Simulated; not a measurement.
# SeCsRb2F6, r2SCAN: a self-consistent calculation at fixed positions

Program: an electronic-structure code (development build), plane waves with its own PAW datasets. The cell is a known structure type with other elements put in, at an estimated volume, with no exact symmetry. It was generated, and needn't be a real material.

## Input

Lengths are in Å, energies in eV and positions fractional. Keys for the starting density, mixing and convergence are left out.

```yaml
crystal:
  lattice:
    - [0.12705097, 4.82837321, 4.69099817]
    - [4.65087152, 0.29018601, 4.52786313]
    - [4.74625466, 4.7606213, 0.19480288]
  atoms:
    - { symbol: Se, position: [0.007278, 0.015828, 0.984435] }
    - { symbol: Cs, position: [0.529273, 0.486949, 0.469541] }
    - { symbol: Rb, position: [0.263207, 0.256934, 0.250305] }
    - { symbol: Rb, position: [0.693163, 0.763057, 0.771827] }
    - { symbol: F, position: [0.753783, 0.246958, 0.222285] }
    - { symbol: F, position: [0.254875, 0.708709, 0.258068] }
    - { symbol: F, position: [0.220792, 0.804121, 0.759964] }
    - { symbol: F, position: [0.820208, 0.190209, 0.769329] }
    - { symbol: F, position: [0.201889, 0.239484, 0.771073] }
    - { symbol: F, position: [0.753406, 0.789102, 0.222832] }
kpoints:
  mp_grid: { grid: [4, 4, 4], shift: [0.0, 0.0, 0.5] }
magnetization:
  spin_polarized: false
scf:
  occupations: { method: methfessel_paxton, width: 0.2921 }
  lower_state_search: "off"
hamiltonian:
  pseudopotentials: { kind: paw }
  xc: r2scan
basis:
  ecutwfc: 500
```

## Result

- Free energy: -22581.0195 eV per cell, -2258.1020 eV per atom (its zero depends on the PAW datasets)
- Energy extrapolated to zero smearing: -22581.0073 eV per cell
- Valence electrons: 85
- k-points at the start of the run: 32
- Spin: not polarised

Electrons near each atom are the smooth valence density's integral over a sphere (radii in Å: Se 1.40, Cs 1.40, Rb 1.40, F 0.96). The spheres may overlap, only waves up to 11 Å⁻¹ are summed, and the values aren't ionic charges.

| Atom | Electrons |
|---|---|
| Se 1 | 15.18 |
| Cs 2 | 6.92 |
| Rb 3 | 7.44 |
| Rb 4 | 7.44 |
| F 5 | 6.74 |
| F 6 | 6.72 |
| F 7 | 6.70 |
| F 8 | 6.73 |
| F 9 | 6.73 |
| F 10 | 6.71 |

Long-wave Fourier components of the smooth valence density, as its integral over the cell times exp(-iG·r), in electrons:

| h k l | d, Å | Re | Im |
|---|---|---|---|
| 1 1 1 | 5.542 | 16.4 | -1.16 |
| 1 0 0 | 5.347 | 10.6 | -0.11 |
| 0 0 1 | 5.235 | 12.3 | -0.05 |
| 0 1 0 | 5.096 | 12.6 | -1.97 |
| 1 0 1 | 4.635 | 19.9 | 7.54 |
| 0 1 1 | 4.631 | 19.2 | 6.39 |
| 1 1 0 | 4.502 | 19.6 | -3.81 |
| 2 1 1 | 3.363 | 14.2 | 0.68 |
| 1 1 2 | 3.357 | 13.6 | 2.48 |
| 1 2 1 | 3.235 | 13.0 | 4.15 |
| 1 0 -1 | 3.221 | 12.0 | -4.21 |
| 1 -1 0 | 3.201 | 13.7 | 7.17 |
| 0 1 -1 | 3.111 | 12.6 | -7.91 |
| 2 1 2 | 2.890 | 5.27 | 1.76 |

This state isn't known to be the ground state.
